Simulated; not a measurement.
# AsGe2, a composed functional: a self-consistent calculation at fixed positions

Program: an electronic-structure code (development build), plane waves with its own PAW datasets. The system is an isolated atom, molecule or cluster in a periodic box.

## Input

Lengths are in Å, energies in eV and positions fractional. Keys for the starting density, mixing and convergence are left out.

```yaml
crystal:
  lattice:
    - [10.327619, 0.0, 0.0]
    - [0.0, 10.327619, 0.0]
    - [0.0, 0.0, 10.327619]
  atoms:
    - { symbol: As, position: [0.5, 0.5, 0.5] }
    - { symbol: Ge, position: [0.373397196, 0.387502055, 0.348621413] }
    - { symbol: Ge, position: [0.373397196, 0.387502055, 0.651378587] }
kpoints:
  mp_grid: { grid: [1, 1, 1], shift: [0.0, 0.0, 0.0] }
magnetization:
  spin_polarized: false
scf:
  occupations: { method: fermi_dirac }
  lower_state_search: "off"
hamiltonian:
  pseudopotentials: { kind: paw }
  xc: { exchange: r2scan, correlation: pbe }
total_charge: 1
basis:
  ecutwfc: 500
```

## Result

- Free energy: -13459.5476 eV per cell, -4486.5159 eV per atom (its zero depends on the PAW datasets)
- Energy extrapolated to zero smearing: -13459.5474 eV per cell
- Valence electrons: 42
- k-points at the start of the run: 1
- Spin: not polarised

Electrons near each atom are the smooth valence density's integral over a sphere (radii in Å: As 1.40, Ge 1.40). The spheres may overlap, only waves up to 11 Å⁻¹ are summed, and the values aren't ionic charges.

| Atom | Electrons |
|---|---|
| As 1 | 13.99 |
| Ge 2 | 12.46 |
| Ge 3 | 12.46 |

Long-wave Fourier components of the smooth valence density, as its integral over the cell times exp(-iG·r), in electrons:

| h k l | d, Å | Re | Im |
|---|---|---|---|
| 0 0 1 | 10.328 | -29.6 | 0.00 |
| 0 1 0 | 10.328 | -34.2 | -17.0 |
| 1 0 0 | 10.328 | -32.6 | -18.7 |
| 0 1 1 | 7.303 | 25.0 | 9.53 |
| 0 1 -1 | 7.303 | 25.0 | 9.53 |
| 1 0 1 | 7.303 | 24.2 | 10.5 |
| 1 0 -1 | 7.303 | 24.2 | 10.5 |
| 1 1 0 | 7.303 | 15.6 | 25.3 |
| 1 -1 0 | 7.303 | 38.9 | 2.24 |
| 1 1 1 | 5.963 | -14.5 | -14.3 |
| 1 1 -1 | 5.963 | -14.5 | -14.3 |
| 1 -1 1 | 5.963 | -27.4 | -1.25 |
| 1 -1 -1 | 5.963 | -27.4 | -1.25 |
| 0 0 2 | 5.164 | 5.25 | 0.00 |

This state isn't known to be the ground state.
